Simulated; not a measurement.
# LaPd2Si2, a composed functional: a self-consistent calculation at fixed positions

Program: an electronic-structure code (development build), plane waves with its own PAW datasets. The cell matches entry 1538949 of the Crystallography Open Database, at 1.012 times its volume per atom.

## Input

Lengths are in Å, energies in eV and positions fractional. Keys for the starting density, mixing and convergence are left out.

```yaml
crystal:
  lattice:
    - [-2.15179665, 2.15179665, 4.96228607]
    - [2.15179665, -2.15179665, 4.96228607]
    - [2.15179665, 2.15179665, -4.96228607]
  atoms:
    - { symbol: La, position: [0.0, 0.0, 0.0] }
    - { symbol: Pd, position: [0.75, 0.25, 0.5] }
    - { symbol: Pd, position: [0.25, 0.75, 0.5] }
    - { symbol: Si, position: [0.375, 0.375, 0.0] }
    - { symbol: Si, position: [0.625, 0.625, 0.0] }
kpoints:
  mp_grid: { grid: [5, 5, 6], shift: [0.0, 0.0, 0.0] }
magnetization:
  spin_polarized: false
scf:
  occupations: { method: fermi_dirac, width: 0.0167 }
  lower_state_search: "off"
hamiltonian:
  pseudopotentials: { kind: paw }
  xc: { exchange: { slater: 0.7, rpbe: 0.3 }, correlation: vwn5 }
basis:
  ecutwfc: 420
```

## Result

- Free energy: -21202.8619 eV per cell, -4240.5724 eV per atom (its zero depends on the PAW datasets)
- Energy extrapolated to zero smearing: -21202.8603 eV per cell
- Valence electrons: 55
- k-points at the start of the run: 48
- Spin: not polarised

Electrons near each atom are the smooth valence density's integral over a sphere (radii in Å: La 1.40, Pd 1.40, Si 1.40). The spheres may overlap, only waves up to 11 Å⁻¹ are summed, and the values aren't ionic charges.

| Atom | Electrons |
|---|---|
| La 1 | 8.21 |
| Pd 2 | 17.53 |
| Pd 3 | 17.53 |
| Si 4 | 3.56 |
| Si 5 | 3.56 |

Long-wave Fourier components of the smooth valence density, as its integral over the cell times exp(-iG·r), in electrons:

| h k l | d, Å | Re | Im |
|---|---|---|---|
| 1 1 -1 | 4.962 | -23.1 | 0.00 |
| 1 0 -1 | 3.948 | 3.12 | 0.00 |
| 0 1 0 | 3.948 | 3.13 | 0.00 |
| 0 1 -1 | 3.948 | 3.12 | 0.00 |
| 1 0 0 | 3.948 | 3.13 | 0.00 |
| 0 0 1 | 3.043 | -17.3 | 0.00 |
| 1 -1 0 | 3.043 | -17.3 | 0.00 |
| 2 1 -2 | 2.623 | 4.00 | 0.00 |
| 1 2 -2 | 2.623 | 4.00 | 0.00 |
| 1 2 -1 | 2.623 | 4.00 | 0.00 |
| 2 1 -1 | 2.623 | 4.00 | 0.00 |
| 0 2 -1 | 2.594 | 23.4 | 0.00 |
| 1 1 0 | 2.594 | 23.5 | 0.00 |
| 1 1 -2 | 2.594 | 23.5 | 0.00 |

This state isn't known to be the ground state.
